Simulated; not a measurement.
# La2Se4Gd2O2, r2SCAN: a self-consistent calculation at fixed positions

Program: an electronic-structure code (development build), plane waves with its own PAW datasets. The cell is a known structure type with other elements put in, at an estimated volume. It was generated, and needn't be a real material.

## Input

Lengths are in Å, energies in eV and positions fractional. Keys for the starting density, mixing and convergence are left out.

```yaml
crystal:
  lattice:
    - [0.0, 4.067605, 0.0]
    - [6.13009, -2.033803, 0.0]
    - [0.029552, 0.0, -8.831185]
  atoms:
    - { symbol: La, position: [0.23032, 0.46064, 0.80207] }
    - { symbol: La, position: [0.76968, 0.53936, 0.19793] }
    - { symbol: Se, position: [0.95307, 0.90614, 0.80056] }
    - { symbol: Se, position: [0.04693, 0.09386, 0.19944] }
    - { symbol: Se, position: [0.64068, 0.28136, 0.53517] }
    - { symbol: Se, position: [0.35932, 0.71864, 0.46483] }
    - { symbol: Gd, position: [0.5, 0.0, 0.0] }
    - { symbol: Gd, position: [0.0, 0.0, 0.5] }
    - { symbol: O, position: [0.6629, 0.3258, 0.9418] }
    - { symbol: O, position: [0.3371, 0.6742, 0.0582] }
kpoints:
  mp_grid: { grid: [5, 3, 2], shift: [0.0, 0.5, 0.0] }
magnetization:
  spin_polarized: false
scf:
  occupations: { method: fermi_dirac, width: 0.0219 }
  lower_state_search: standard
hamiltonian:
  pseudopotentials: { kind: paw }
  xc: r2scan
basis:
  ecutwfc: 500
```

## Result

- Free energy: -54275.2849 eV per cell, -5427.5285 eV per atom (its zero depends on the PAW datasets)
- Energy extrapolated to zero smearing: -54275.2762 eV per cell
- Valence electrons: 134
- k-points at the start of the run: 16
- Spin: not polarised

Electrons near each atom are the smooth valence density's integral over a sphere (radii in Å: La 1.40, Se 1.40, Gd 1.40, O 0.95). The spheres may overlap, only waves up to 11 Å⁻¹ are summed, and the values aren't ionic charges.

| Atom | Electrons |
|---|---|
| La 1 | 8.04 |
| La 2 | 8.04 |
| Se 3 | 15.28 |
| Se 4 | 15.28 |
| Se 5 | 15.20 |
| Se 6 | 15.20 |
| Gd 7 | 16.23 |
| Gd 8 | 16.06 |
| O 9 | 5.73 |
| O 10 | 5.73 |

Long-wave Fourier components of the smooth valence density, as its integral over the cell times exp(-iG·r), in electrons:

| h k l | d, Å | Re | Im |
|---|---|---|---|
| 0 0 1 | 8.831 | -3.24 | 0.00 |
| 0 1 0 | 6.130 | 28.1 | 0.00 |
| 0 1 1 | 5.044 | 1.44 | 0.00 |
| 0 1 -1 | 5.028 | 5.05 | 0.00 |
| 0 0 2 | 4.416 | 27.6 | 0.00 |
| 1 0 0 | 3.861 | 4.08 | 0.00 |
| 1 -1 0 | 3.861 | 4.08 | 0.00 |
| 0 1 2 | 3.589 | -2.88 | 0.00 |
| 0 1 -2 | 3.577 | 18.7 | 0.00 |
| 1 0 1 | 3.539 | -10.4 | 0.00 |
| 1 -1 -1 | 3.539 | -10.4 | 0.00 |
| 1 0 -1 | 3.536 | -1.75 | 0.00 |
| 1 -1 1 | 3.536 | -1.75 | 0.00 |
| 0 2 0 | 3.065 | 11.3 | 0.00 |

This state isn't known to be the ground state.
